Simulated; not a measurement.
# Se4Au4, a composed functional: a self-consistent calculation at fixed positions

Program: an electronic-structure code (development build), plane waves with its own PAW datasets. The cell is strained, with displaced atoms. It was generated, and needn't be a real material.

## Input

Lengths are in Å, energies in eV and positions fractional. Keys for the starting density, mixing and convergence are left out.

```yaml
crystal:
  lattice:
    - [0.001766, 3.661539, -0.000135]
    - [6.04876, -1.82785, 0.006413]
    - [1.893829, 0.001219, -8.168641]
  atoms:
    - { symbol: Se, position: [0.320424, 0.651036, 0.351051] }
    - { symbol: Se, position: [0.689162, 0.280805, 0.694609] }
    - { symbol: Se, position: [0.456201, 0.775785, 0.769854] }
    - { symbol: Se, position: [0.659537, 0.222137, 0.265088] }
    - { symbol: Au, position: [0.458728, 0.727487, 0.020414] }
    - { symbol: Au, position: [0.673968, 0.206274, 0.998858] }
    - { symbol: Au, position: [0.031526, 0.071377, 0.657626] }
    - { symbol: Au, position: [0.922517, 0.922879, 0.264271] }
kpoints:
  mp_grid: { grid: [5, 3, 3], shift: [0.5, 0.5, 0.0] }
magnetization:
  spin_polarized: false
scf:
  occupations: { method: fermi_dirac }
  lower_state_search: "off"
hamiltonian:
  pseudopotentials: { kind: paw }
  xc: { exchange: rpbe, correlation: pbe }
basis:
  ecutwfc: 420
```

## Result

- Free energy: -74550.4925 eV per cell, -9318.8116 eV per atom (its zero depends on the PAW datasets)
- Energy extrapolated to zero smearing: -74550.4596 eV per cell
- Valence electrons: 140
- k-points at the start of the run: 23
- Spin: not polarised

Electrons near each atom are the smooth valence density's integral over a sphere (radii in Å: Se 1.40, Au 1.40). The spheres may overlap, only waves up to 11 Å⁻¹ are summed, and the values aren't ionic charges.

| Atom | Electrons |
|---|---|
| Se 1 | 15.07 |
| Se 2 | 15.57 |
| Se 3 | 15.69 |
| Se 4 | 15.27 |
| Au 5 | 18.18 |
| Au 6 | 18.01 |
| Au 7 | 18.26 |
| Au 8 | 18.05 |

Long-wave Fourier components of the smooth valence density, as the integral over the cell of the density times exp(-iG·r), in electrons:

| h k l | d, Å | Re | Im |
|---|---|---|---|
| 0 0 1 | 8.171 | 10.4 | -2.98 |
| 0 1 0 | 5.895 | 25.4 | -1.36 |
| 0 1 1 | 5.390 | 8.81 | 6.46 |
| 0 1 -1 | 4.340 | -10.3 | 2.09 |
| 0 0 2 | 4.085 | -29.7 | -4.52 |
| 0 1 2 | 3.779 | -36.2 | -10.6 |
| 1 0 0 | 3.498 | -21.5 | 18.9 |
| 1 -1 0 | 3.496 | -20.2 | 23.8 |
| 1 0 1 | 3.296 | -20.3 | 5.94 |
| 1 -1 -1 | 3.294 | -13.0 | 7.06 |
| 1 0 -1 | 3.140 | -22.9 | 13.7 |
| 1 -1 1 | 3.139 | -15.7 | 4.74 |
| 0 1 -2 | 3.052 | 5.60 | 13.5 |
| 0 2 1 | 2.996 | -22.8 | -5.54 |

This state isn't known to be the ground state.
